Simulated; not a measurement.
# B2Ir3Er, r2SCAN +U: a self-consistent calculation at fixed positions

Program: an electronic-structure code (development build), plane waves with its own PAW datasets. The cell is a slab in vacuum. It was generated, and needn't be a real material.

## Input

Lengths are in Å, energies in eV and positions fractional. Keys for the starting density, mixing and convergence are left out.

```yaml
crystal:
  lattice:
    - [5.431393, 0.0, 0.0]
    - [-0.009613, -3.055321, 0.0]
    - [0.0, 0.0, 20.14450751]
  atoms:
    - { symbol: B, position: [0.925716, 0.930261, 0.49069003], spin: 0.0 }
    - { symbol: B, position: [0.405205, 0.993591, 0.42195124], spin: 0.0 }
    - { symbol: Ir, position: [0.889579, 0.54365, 0.57065201], spin: 1.0 }
    - { symbol: Ir, position: [0.676329, 0.525461, 0.46008895], spin: -1.0 }
    - { symbol: Ir, position: [0.130122, 0.498372, 0.46400544], spin: 1.0 }
    - { symbol: Er, position: [0.402412, 0.994703, 0.57804876], spin: -3.0 }
kpoints:
  mp_grid: { grid: [4, 6, 1], shift: [0.0, 0.5, 0.0] }
magnetization:
  spin_polarized: true
scf:
  occupations: { method: fermi_dirac }
hamiltonian:
  pseudopotentials: { kind: paw }
  xc: r2scan
  hubbard:
    projectors: all-electron-ortho-atomic
    sites:
      - { species: Er, l: f, u_eff: 4.47 }
      - { species: Ir, l: d, u_eff: 1.13 }
efield:
  axis: 3
  dipole_correction: true
  amplitude: -0.213
basis:
  ecutwfc: 500
```

## Result

- Free energy: -48252.4385 eV per cell, -8042.0731 eV per atom (its zero depends on the PAW datasets)
- Energy extrapolated to zero smearing: -48252.3778 eV per cell
- Valence electrons: 79
- k-points at the start of the run: 12
- Spin: collinear
- Total spin moment of the cell: about -3.3 μB

Electrons near each atom are the smooth valence density's integral over a sphere (radii in Å: B 1.15, Ir 1.40, Er 1.40). The spheres may overlap, only waves up to 11 Å⁻¹ are summed, and the values aren't ionic charges. The spin moments are the program's own, from other spheres that don't overlap.

| Atom | Electrons | Spin moment, μB |
|---|---|---|
| B 1 | 4.11 | 0.00 |
| B 2 | 2.57 | 0.00 |
| Ir 3 | 16.23 | 0.01 |
| Ir 4 | 16.47 | 0.01 |
| Ir 5 | 16.68 | 0.01 |
| Er 6 | 19.78 | -3.10 |

Long-wave Fourier components of the smooth valence density, as its integral over the cell times exp(-iG·r), in electrons:

| h k l | d, Å | Re | Im |
|---|---|---|---|
| 0 0 1 | 20.145 | -72.4 | 7.96 |
| 0 0 2 | 10.072 | 54.8 | -12.5 |
| 0 0 3 | 6.715 | -31.2 | 11.6 |
| 1 0 0 | 5.431 | -0.58 | 0.64 |
| 1 0 1 | 5.244 | 1.14 | -3.20 |
| 1 0 -1 | 5.244 | -1.59 | 1.31 |
| 0 0 4 | 5.036 | 7.71 | -5.54 |
| 1 0 2 | 4.781 | -0.06 | 5.70 |
| 1 0 -2 | 4.781 | 4.77 | -2.22 |
| 1 0 3 | 4.223 | -2.13 | -7.41 |
| 1 0 -3 | 4.223 | -7.92 | 2.01 |
| 0 0 5 | 4.029 | 10.8 | -3.99 |
| 1 0 4 | 3.693 | 4.60 | 7.71 |
| 1 0 -4 | 3.693 | 9.95 | -0.96 |

This state isn't known to be the ground state. An open f shell has many self-consistent states, and a run often ends in a higher one.
